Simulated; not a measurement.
# F6CaSn, r2SCAN: a self-consistent calculation at fixed positions

Program: an electronic-structure code (development build), plane waves with its own PAW datasets. The cell is a known structure type with other elements put in, then strained and with its atoms displaced. It was generated, and needn't be a real material.

## Input

Lengths are in Å, energies in eV and positions fractional. Keys for the starting density, mixing and convergence are left out.

```yaml
crystal:
  lattice:
    - [0.017762, 4.193335, 4.227832]
    - [4.2125, 0.008782, 4.236812]
    - [4.223706, 4.213521, -0.002424]
  atoms:
    - { symbol: F, position: [0.732098, 0.241006, 0.269469] }
    - { symbol: F, position: [0.237336, 0.720932, 0.28727] }
    - { symbol: F, position: [0.251994, 0.748578, 0.770897] }
    - { symbol: F, position: [0.769442, 0.207099, 0.751568] }
    - { symbol: F, position: [0.277966, 0.213761, 0.758349] }
    - { symbol: F, position: [0.746555, 0.74502, 0.23009] }
    - { symbol: Ca, position: [0.494111, 0.486949, 0.520536] }
    - { symbol: Sn, position: [0.99141, 0.024759, 0.960292] }
kpoints:
  mp_grid: { grid: [4, 4, 4], shift: [0.0, 0.0, 0.0] }
magnetization:
  spin_polarized: false
scf:
  occupations: { method: cold, width: 0.0298 }
  lower_state_search: "off"
hamiltonian:
  pseudopotentials: { kind: paw }
  xc: r2scan
basis:
  ecutwfc: 500
```

## Result

- Free energy: -12725.5033 eV per cell, -1590.6879 eV per atom (its zero depends on the PAW datasets)
- Energy extrapolated to zero smearing: -12725.5033 eV per cell
- Valence electrons: 66
- k-points at the start of the run: 36
- Spin: not polarised

Electrons near each atom are the smooth valence density's integral over a sphere (radii in Å: F 0.96, Ca 1.40, Sn 1.40). The spheres may overlap, only waves up to 11 Å⁻¹ are summed, and the values aren't ionic charges.

| Atom | Electrons |
|---|---|
| F 1 | 6.70 |
| F 2 | 6.70 |
| F 3 | 6.77 |
| F 4 | 6.84 |
| F 5 | 6.75 |
| F 6 | 6.70 |
| Ca 7 | 8.94 |
| Sn 8 | 12.40 |

Long-wave Fourier components of the smooth valence density, as its integral over the cell times exp(-iG·r), in electrons:

| h k l | d, Å | Re | Im |
|---|---|---|---|
| 0 0 1 | 4.879 | 2.49 | 3.54 |
| 1 1 1 | 4.875 | 2.19 | 1.31 |
| 0 1 0 | 4.861 | 5.02 | -1.76 |
| 1 0 0 | 4.848 | 2.19 | 0.28 |
| 1 1 0 | 4.234 | 29.0 | 2.80 |
| 0 1 1 | 4.209 | 29.0 | 5.16 |
| 1 0 1 | 4.199 | 28.7 | 2.62 |
| 1 2 1 | 2.987 | 2.30 | 1.40 |
| 0 1 -1 | 2.985 | 2.55 | -5.01 |
| 1 1 2 | 2.983 | 1.94 | 5.96 |
| 1 0 -1 | 2.983 | 2.25 | -0.22 |
| 2 1 1 | 2.977 | 2.41 | 1.01 |
| 1 -1 0 | 2.962 | 2.34 | 1.69 |
| 1 1 -1 | 2.552 | -1.46 | -4.40 |

This state isn't known to be the ground state.
